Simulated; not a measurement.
# CoOF6, r2SCAN: a self-consistent calculation at fixed positions

Program: an electronic-structure code (development build), plane waves with its own PAW datasets. The cell is a known structure type with other elements put in, at an estimated volume. It was generated, and needn't be a real material.

## Input

Lengths are in Å, energies in eV and positions fractional. Keys for the starting density, mixing and convergence are left out.

```yaml
crystal:
  lattice:
    - [5.282709, 0.0, 0.0]
    - [-2.641355, 4.574965, 0.0]
    - [-2.641355, 1.524988, 4.504384]
  atoms:
    - { symbol: Co, position: [0.0, 0.0, 0.0] }
    - { symbol: O, position: [0.5, 0.5, 0.5] }
    - { symbol: F, position: [0.168, 0.249, 0.252] }
    - { symbol: F, position: [0.751, 0.667, 0.252] }
    - { symbol: F, position: [0.333, 0.832, 0.252] }
    - { symbol: F, position: [0.832, 0.751, 0.748] }
    - { symbol: F, position: [0.249, 0.333, 0.748] }
    - { symbol: F, position: [0.667, 0.168, 0.748] }
kpoints:
  mp_grid: { grid: [4, 4, 4], shift: [0.0, 0.0, 0.0] }
magnetization:
  spin_polarized: false
scf:
  occupations: { method: gaussian, width: 0.0118 }
  lower_state_search: "off"
hamiltonian:
  pseudopotentials: { kind: paw }
  xc: r2scan
basis:
  ecutwfc: 500
```

## Result

- Free energy: -10541.8843 eV per cell, -1317.7355 eV per atom (its zero depends on the PAW datasets)
- Energy extrapolated to zero smearing: -10541.8838 eV per cell
- Valence electrons: 65
- k-points at the start of the run: 14
- Spin: not polarised

Electrons near each atom are the smooth valence density's integral over a sphere (radii in Å: Co 1.39, O 0.95, F 0.96). The spheres may overlap, only waves up to 11 Å⁻¹ are summed, and the values aren't ionic charges.

| Atom | Electrons |
|---|---|
| Co 1 | 16.84 |
| O 2 | 4.95 |
| F 3 | 6.54 |
| F 4 | 6.54 |
| F 5 | 6.54 |
| F 6 | 6.54 |
| F 7 | 6.54 |
| F 8 | 6.54 |

Long-wave Fourier components of the smooth valence density, as its integral over the cell times exp(-iG·r), in electrons:

| h k l | d, Å | Re | Im |
|---|---|---|---|
| 0 0 1 | 4.504 | 8.87 | 0.00 |
| 0 1 0 | 4.333 | 9.28 | 0.00 |
| 1 0 0 | 4.333 | 9.28 | 0.00 |
| 1 -1 -1 | 4.333 | 9.28 | 0.00 |
| 0 1 1 | 3.788 | 26.7 | 0.00 |
| 1 -1 0 | 3.788 | 26.7 | 0.00 |
| 1 0 -1 | 3.788 | 26.7 | 0.00 |
| 0 1 -1 | 2.718 | 7.80 | 0.00 |
| 1 0 1 | 2.718 | 7.80 | 0.00 |
| 1 -1 -2 | 2.718 | 7.80 | 0.00 |
| 1 1 0 | 2.641 | 2.86 | 0.00 |
| 1 -2 -1 | 2.641 | 2.86 | 0.00 |
| 2 -1 -1 | 2.641 | 2.86 | 0.00 |
| 0 1 2 | 2.327 | 7.21 | 0.00 |

This state isn't known to be the ground state.
